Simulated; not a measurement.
# Hg2La2K2Se6, PBE: a self-consistent calculation at fixed positions

Program: an electronic-structure code (development build), plane waves with its own PAW datasets. The cell is disordered. It was generated, and needn't be a real material.

## Input

Lengths are in Å, energies in eV and positions fractional. Keys for the starting density, mixing and convergence are left out.

```yaml
crystal:
  lattice:
    - [7.126252, -1.111387, -0.127119]
    - [-1.129554, 7.772121, -0.667977]
    - [-0.307243, 0.483903, 7.319468]
  atoms:
    - { symbol: Hg, position: [0.003695, 0.386911, 0.880655] }
    - { symbol: Hg, position: [0.163601, 0.742458, 0.62916] }
    - { symbol: La, position: [0.850849, 0.86333, 0.323402] }
    - { symbol: La, position: [0.309443, 0.59696, 0.241176] }
    - { symbol: K, position: [0.704447, 0.867453, 0.817588] }
    - { symbol: K, position: [0.667616, 0.42546, 0.563085] }
    - { symbol: Se, position: [0.378079, 0.341409, 0.898968] }
    - { symbol: Se, position: [0.877352, 0.284057, 0.231073] }
    - { symbol: Se, position: [0.141801, 0.871316, 0.986684] }
    - { symbol: Se, position: [0.237367, 0.195903, 0.395231] }
    - { symbol: Se, position: [0.47915, 0.989431, 0.46884] }
    - { symbol: Se, position: [0.49402, 0.104573, 0.117638] }
kpoints:
  mp_grid: { grid: [3, 3, 3], shift: [0.5, 0.0, 0.0] }
magnetization:
  spin_polarized: false
scf:
  occupations: { method: fermi_dirac }
  lower_state_search: "off"
hamiltonian:
  pseudopotentials: { kind: paw }
  xc: pbe
basis:
  ecutwfc: 420
```

## Result

- Free energy: -76022.2519 eV per cell, -6335.1877 eV per atom (its zero depends on the PAW datasets)
- Energy extrapolated to zero smearing: -76022.1265 eV per cell
- Valence electrons: 176
- k-points at the start of the run: 14
- Spin: not polarised

Electrons near each atom are the smooth valence density's integral over a sphere (radii in Å: Hg 1.40, La 1.40, K 1.40, Se 1.40). The spheres may overlap, only waves up to 11 Å⁻¹ are summed, and the values aren't ionic charges.

| Atom | Electrons |
|---|---|
| Hg 1 | 18.53 |
| Hg 2 | 18.54 |
| La 3 | 8.09 |
| La 4 | 8.08 |
| K 5 | 7.84 |
| K 6 | 7.86 |
| Se 7 | 14.82 |
| Se 8 | 14.85 |
| Se 9 | 14.88 |
| Se 10 | 14.85 |
| Se 11 | 14.91 |
| Se 12 | 14.73 |

Long-wave Fourier components of the smooth valence density, as its integral over the cell times exp(-iG·r), in electrons:

| h k l | d, Å | Re | Im |
|---|---|---|---|
| 0 1 0 | 7.534 | 12.6 | -18.2 |
| 0 0 1 | 7.320 | 6.50 | -7.51 |
| 1 0 0 | 6.879 | 4.57 | -31.6 |
| 1 -1 0 | 6.039 | -29.5 | -12.6 |
| 0 1 -1 | 5.345 | 10.3 | 4.87 |
| 1 0 -1 | 5.215 | 3.18 | -10.9 |
| 0 1 1 | 5.160 | -29.5 | -34.0 |
| 1 0 1 | 4.832 | 18.4 | 8.27 |
| 1 -1 -1 | 4.750 | -3.18 | 3.72 |
| 1 -1 1 | 4.572 | 6.88 | 4.80 |
| 1 1 0 | 4.468 | -13.7 | 8.21 |
| 1 1 -1 | 3.939 | 11.2 | 5.18 |
| 1 -2 0 | 3.809 | -14.9 | -10.9 |
| 0 2 0 | 3.767 | -19.5 | 35.1 |

This state isn't known to be the ground state.
